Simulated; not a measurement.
# AuB, a composed functional: a self-consistent calculation at fixed positions

Program: an electronic-structure code (development build), plane waves with its own PAW datasets. The cell is a known structure type with other elements put in, at an estimated volume, with no exact symmetry. It was generated, and needn't be a real material.

## Input

Lengths are in Å, energies in eV and positions fractional. Keys for the starting density, mixing and convergence are left out.

```yaml
crystal:
  lattice:
    - [2.89051672, -0.0017147, -0.00151005]
    - [-0.0017147, 2.89142474, 2.583e-05]
    - [-0.00151005, 2.583e-05, 2.89407229]
  atoms:
    - { symbol: Au, position: [0.033104, 0.025797, 0.025547] }
    - { symbol: B, position: [0.489488, 0.468083, 0.454505] }
kpoints:
  mp_grid: { grid: [6, 6, 6], shift: [0.5, 0.5, 0.5] }
magnetization:
  spin_polarized: false
scf:
  occupations: { method: fermi_dirac }
  lower_state_search: "off"
hamiltonian:
  pseudopotentials: { kind: paw }
  xc: { exchange: pbe, correlation: lyp }
basis:
  ecutwfc: 420
```

## Result

- Free energy: -13287.5146 eV per cell, -6643.7573 eV per atom (its zero depends on the PAW datasets)
- Energy extrapolated to zero smearing: -13287.5030 eV per cell
- Valence electrons: 22
- k-points at the start of the run: 108
- Spin: not polarised

Electrons near each atom are the smooth valence density's integral over a sphere (radii in Å: Au 1.40, B 1.15). The spheres may overlap, only waves up to 11 Å⁻¹ are summed, and the values aren't ionic charges.

| Atom | Electrons |
|---|---|
| Au 1 | 18.09 |
| B 2 | 2.57 |

Long-wave Fourier components of the smooth valence density, as its integral over the cell times exp(-iG·r), in electrons:

| h k l | d, Å | Re | Im |
|---|---|---|---|
| 0 0 1 | 2.894 | 9.96 | -2.18 |
| 0 1 0 | 2.891 | 9.93 | -2.09 |
| 1 0 0 | 2.890 | 9.81 | -2.43 |
| 1 0 -1 | 2.046 | 7.76 | -0.45 |
| 0 1 1 | 2.046 | 7.32 | -2.13 |
| 0 1 -1 | 2.046 | 7.77 | -0.05 |
| 1 -1 0 | 2.045 | 7.76 | -0.40 |
| 1 0 1 | 2.044 | 7.22 | -2.49 |
| 1 1 0 | 2.043 | 7.23 | -2.54 |
| 1 -1 -1 | 1.671 | 4.77 | 0.62 |
| 1 -1 1 | 1.670 | 4.67 | -1.03 |
| 1 1 -1 | 1.670 | 4.66 | -1.02 |
| 1 1 1 | 1.669 | 4.15 | -2.55 |
| 0 0 2 | 1.447 | 3.22 | -1.05 |

This state isn't known to be the ground state.
